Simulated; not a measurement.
# Cu2Yb2Sb4, a composed functional: a self-consistent calculation at fixed positions

Program: an electronic-structure code (development build), plane waves with its own PAW datasets. The cell is a known structure type with other elements put in, then strained and with its atoms displaced. It was generated, and needn't be a real material.

## Input

Lengths are in Å, energies in eV and positions fractional. Keys for the starting density, mixing and convergence are left out.

```yaml
crystal:
  lattice:
    - [4.002098, -0.068929, -0.006973]
    - [-0.068929, 4.091303, 0.028619]
    - [-0.017683, 0.072575, 10.357628]
  atoms:
    - { symbol: Cu, position: [0.758893, 0.259051, 0.502543] }
    - { symbol: Cu, position: [0.25574, 0.742905, 0.491756] }
    - { symbol: Yb, position: [0.267278, 0.242566, 0.241467] }
    - { symbol: Yb, position: [0.753758, 0.747548, 0.758882] }
    - { symbol: Sb, position: [0.767428, 0.234842, 0.995973] }
    - { symbol: Sb, position: [0.271634, 0.748159, 0.99974] }
    - { symbol: Sb, position: [0.757793, 0.765573, 0.332117] }
    - { symbol: Sb, position: [0.24676, 0.251808, 0.664583] }
kpoints:
  mp_grid: { grid: [5, 5, 2], shift: [0.0, 0.0, 0.0] }
magnetization:
  spin_polarized: false
scf:
  occupations: { method: fermi_dirac }
  lower_state_search: standard
hamiltonian:
  pseudopotentials: { kind: paw }
  xc: { exchange: r2scan, correlation: pbe }
basis:
  ecutwfc: 500
```

## Result

- Free energy: -66867.6400 eV per cell, -8358.4550 eV per atom (its zero depends on the PAW datasets)
- Energy extrapolated to zero smearing: -66867.5191 eV per cell
- Valence electrons: 146
- k-points at the start of the run: 26
- Spin: not polarised

Electrons near each atom are the smooth valence density's integral over a sphere (radii in Å: Cu 1.40, Yb 1.40, Sb 1.40). The spheres may overlap, only waves up to 11 Å⁻¹ are summed, and the values aren't ionic charges.

| Atom | Electrons |
|---|---|
| Cu 1 | 18.55 |
| Cu 2 | 18.56 |
| Yb 3 | 22.09 |
| Yb 4 | 22.09 |
| Sb 5 | 13.29 |
| Sb 6 | 13.29 |
| Sb 7 | 13.42 |
| Sb 8 | 13.39 |

Long-wave Fourier components of the smooth valence density, as its integral over the cell times exp(-iG·r), in electrons:

| h k l | d, Å | Re | Im |
|---|---|---|---|
| 0 0 1 | 10.357 | -20.4 | -0.43 |
| 0 0 2 | 5.178 | 5.50 | 1.73 |
| 0 1 0 | 4.089 | 0.82 | 0.03 |
| 1 0 0 | 4.000 | -0.81 | 0.12 |
| 0 1 1 | 3.822 | -15.3 | -1.80 |
| 0 1 -1 | 3.785 | 19.4 | 2.43 |
| 1 0 -1 | 3.736 | 18.7 | -1.96 |
| 1 0 1 | 3.728 | -20.8 | 2.50 |
| 0 0 3 | 3.452 | 2.92 | -0.22 |
| 0 1 2 | 3.231 | -23.4 | 0.45 |
| 0 1 -2 | 3.188 | 19.8 | -1.11 |
| 1 0 -2 | 3.171 | 19.4 | -0.76 |
| 1 0 2 | 3.161 | -17.1 | 0.08 |
| 1 -1 0 | 2.909 | 3.46 | 1.78 |

This state isn't known to be the ground state.
